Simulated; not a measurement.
# Tl6N2Li12, LDA: a self-consistent calculation at fixed positions

Program: an electronic-structure code (development build), plane waves with its own PAW datasets. The cell is a slab in vacuum. It was generated, and needn't be a real material.

## Input

Lengths are in Å, energies in eV and positions fractional. Keys for the starting density, mixing and convergence are left out.

```yaml
crystal:
  lattice:
    - [6.39028, 0.0, 0.0]
    - [3.027334, -5.33481, 0.0]
    - [0.0, 0.0, 23.55181513]
  atoms:
    - { symbol: Tl, position: [0.26846, 0.279142, 0.46589572] }
    - { symbol: Tl, position: [0.586261, 0.611687, 0.69207945] }
    - { symbol: Tl, position: [0.919053, 0.978066, 0.40780594] }
    - { symbol: Tl, position: [0.245473, 0.300346, 0.63630213] }
    - { symbol: Tl, position: [0.312643, 0.277145, 0.30792055] }
    - { symbol: Tl, position: [0.612083, 0.605355, 0.51829853] }
    - { symbol: "N", position: [0.61798, 0.620799, 0.34698437] }
    - { symbol: "N", position: [0.908835, 0.96364, 0.58029195] }
    - { symbol: Li, position: [0.375654, 0.757656, 0.3185997] }
    - { symbol: Li, position: [0.708331, 0.080239, 0.53563204] }
    - { symbol: Li, position: [0.744601, 0.726548, 0.3119993] }
    - { symbol: Li, position: [0.049117, 0.077046, 0.54215104] }
    - { symbol: Li, position: [0.848281, 0.494298, 0.39805726] }
    - { symbol: Li, position: [0.156256, 0.846125, 0.62167958] }
    - { symbol: Li, position: [0.475191, 0.547107, 0.40053253] }
    - { symbol: Li, position: [0.807976, 0.858095, 0.62508343] }
    - { symbol: Li, position: [0.758418, 0.371692, 0.31685329] }
    - { symbol: Li, position: [0.077465, 0.701785, 0.54246814] }
    - { symbol: Li, position: [0.485293, 0.86641, 0.39622944] }
    - { symbol: Li, position: [0.787624, 0.21454, 0.62199384] }
kpoints:
  mp_grid: { grid: [3, 4, 1], shift: [0.5, 0.0, 0.0] }
magnetization:
  spin_polarized: false
scf:
  occupations: { method: fermi_dirac }
hamiltonian:
  pseudopotentials: { kind: paw }
  xc: lda
basis:
  ecutwfc: 420
efield:
  axis: 3
  dipole_correction: true
```

## Result

- Free energy: -70044.3080 eV per cell, -3502.2154 eV per atom (its zero depends on the PAW datasets)
- Energy extrapolated to zero smearing: -70044.2196 eV per cell
- Valence electrons: 124
- k-points at the start of the run: 7
- Spin: not polarised

Electrons near each atom are the smooth valence density's integral over a sphere (radii in Å: Tl 1.40, N 1.02, Li 1.40). The spheres may overlap, only waves up to 11 Å⁻¹ are summed, and the values aren't ionic charges.

| Atom | Electrons |
|---|---|
| Tl 1 | 11.28 |
| Tl 2 | 11.21 |
| Tl 3 | 11.25 |
| Tl 4 | 11.22 |
| Tl 5 | 11.24 |
| Tl 6 | 11.25 |
| N 7 | 5.25 |
| N 8 | 5.24 |
| Li 9 | 4.32 |
| Li 10 | 4.21 |
| Li 11 | 4.27 |
| Li 12 | 3.83 |
| Li 13 | 3.50 |
| Li 14 | 3.70 |
| Li 15 | 3.55 |
| Li 16 | 4.19 |
| Li 17 | 4.25 |
| Li 18 | 3.67 |
| Li 19 | 3.58 |
| Li 20 | 3.79 |

Long-wave Fourier components of the smooth valence density, as its integral over the cell times exp(-iG·r), in electrons:

| h k l | d, Å | Re | Im |
|---|---|---|---|
| 0 0 1 | 23.552 | -86.6 | -5.28 |
| 0 0 2 | 11.776 | 13.5 | 3.73 |
| 0 0 3 | 7.851 | 26.7 | 1.83 |
| 0 0 4 | 5.888 | -14.8 | -3.29 |
| 1 0 0 | 5.558 | -10.8 | 0.03 |
| 1 0 1 | 5.409 | -1.01 | 0.10 |
| 1 0 -1 | 5.409 | 5.28 | -2.53 |
| 1 1 0 | 5.406 | -4.53 | -6.74 |
| 0 1 0 | 5.335 | -9.57 | -4.58 |
| 1 1 1 | 5.269 | 4.12 | 7.49 |
| 1 1 -1 | 5.269 | -2.89 | -3.65 |
| 0 1 1 | 5.203 | -2.89 | 0.66 |
| 0 1 -1 | 5.203 | 7.38 | 5.60 |
| 1 0 2 | 5.026 | 10.1 | -0.60 |

This state isn't known to be the ground state.
